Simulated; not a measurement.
# Pd2La2Se2O2, a composed functional: a self-consistent calculation at fixed positions

Program: an electronic-structure code (development build), plane waves with its own PAW datasets. The cell is a known structure type with other elements put in, then strained and with its atoms displaced. It was generated, and needn't be a real material.

## Input

Lengths are in Å, energies in eV and positions fractional. Keys for the starting density, mixing and convergence are left out.

```yaml
crystal:
  lattice:
    - [3.909137, -0.046397, 0.001869]
    - [-0.046397, 4.08391, -0.072406]
    - [0.004044, -0.15662, 8.915836]
  atoms:
    - { symbol: Pd, position: [0.219154, 0.755287, 0.507252] }
    - { symbol: Pd, position: [0.761927, 0.261372, 0.490685] }
    - { symbol: La, position: [0.214254, 0.252134, 0.138742] }
    - { symbol: La, position: [0.740762, 0.725694, 0.852377] }
    - { symbol: Se, position: [0.257708, 0.249536, 0.655607] }
    - { symbol: Se, position: [0.749002, 0.759384, 0.330144] }
    - { symbol: O, position: [0.236127, 0.727562, 0.993294] }
    - { symbol: O, position: [0.727387, 0.228672, 0.001492] }
kpoints:
  mp_grid: { grid: [5, 5, 2], shift: [0.0, 0.0, 0.0] }
magnetization:
  spin_polarized: false
scf:
  occupations: { method: cold, width: 0.017 }
  lower_state_search: "off"
hamiltonian:
  pseudopotentials: { kind: paw }
  xc:
    exchange: { pbe: { weight: 1.0, kappa: 0.999, mu: 0.1383 } }
    correlation: pbesol
basis:
  ecutwfc: 420
```

## Result

- Free energy: -38198.8610 eV per cell, -4774.8576 eV per atom (its zero depends on the PAW datasets)
- Energy extrapolated to zero smearing: -38198.8610 eV per cell
- Valence electrons: 102
- k-points at the start of the run: 26
- Spin: not polarised

Electrons near each atom are the smooth valence density's integral over a sphere (radii in Å: Pd 1.40, La 1.40, Se 1.40, O 0.95). The spheres may overlap, only waves up to 11 Å⁻¹ are summed, and the values aren't ionic charges.

| Atom | Electrons |
|---|---|
| Pd 1 | 17.59 |
| Pd 2 | 17.59 |
| La 3 | 8.33 |
| La 4 | 8.31 |
| Se 5 | 15.37 |
| Se 6 | 15.28 |
| O 7 | 5.70 |
| O 8 | 5.70 |

Long-wave Fourier components of the smooth valence density, as its integral over the cell times exp(-iG·r), in electrons:

| h k l | d, Å | Re | Im |
|---|---|---|---|
| 0 0 1 | 8.912 | -26.2 | -0.42 |
| 0 0 2 | 4.456 | 24.8 | -0.54 |
| 0 1 0 | 4.081 | -0.82 | -0.05 |
| 1 0 0 | 3.908 | 3.70 | 0.36 |
| 0 1 -1 | 3.761 | -11.1 | 1.81 |
| 0 1 1 | 3.662 | 10.3 | -0.58 |
| 1 0 1 | 3.580 | 11.2 | -0.97 |
| 1 0 -1 | 3.579 | -16.9 | 2.00 |
| 0 1 -2 | 3.064 | 24.9 | -1.90 |
| 0 0 3 | 2.971 | 0.36 | 2.31 |
| 0 1 2 | 2.958 | -25.3 | -2.30 |
| 1 0 2 | 2.939 | -25.3 | -2.71 |
| 1 0 -2 | 2.938 | 31.2 | -1.28 |
| 1 -1 0 | 2.856 | -2.56 | -1.61 |

This state isn't known to be the ground state.
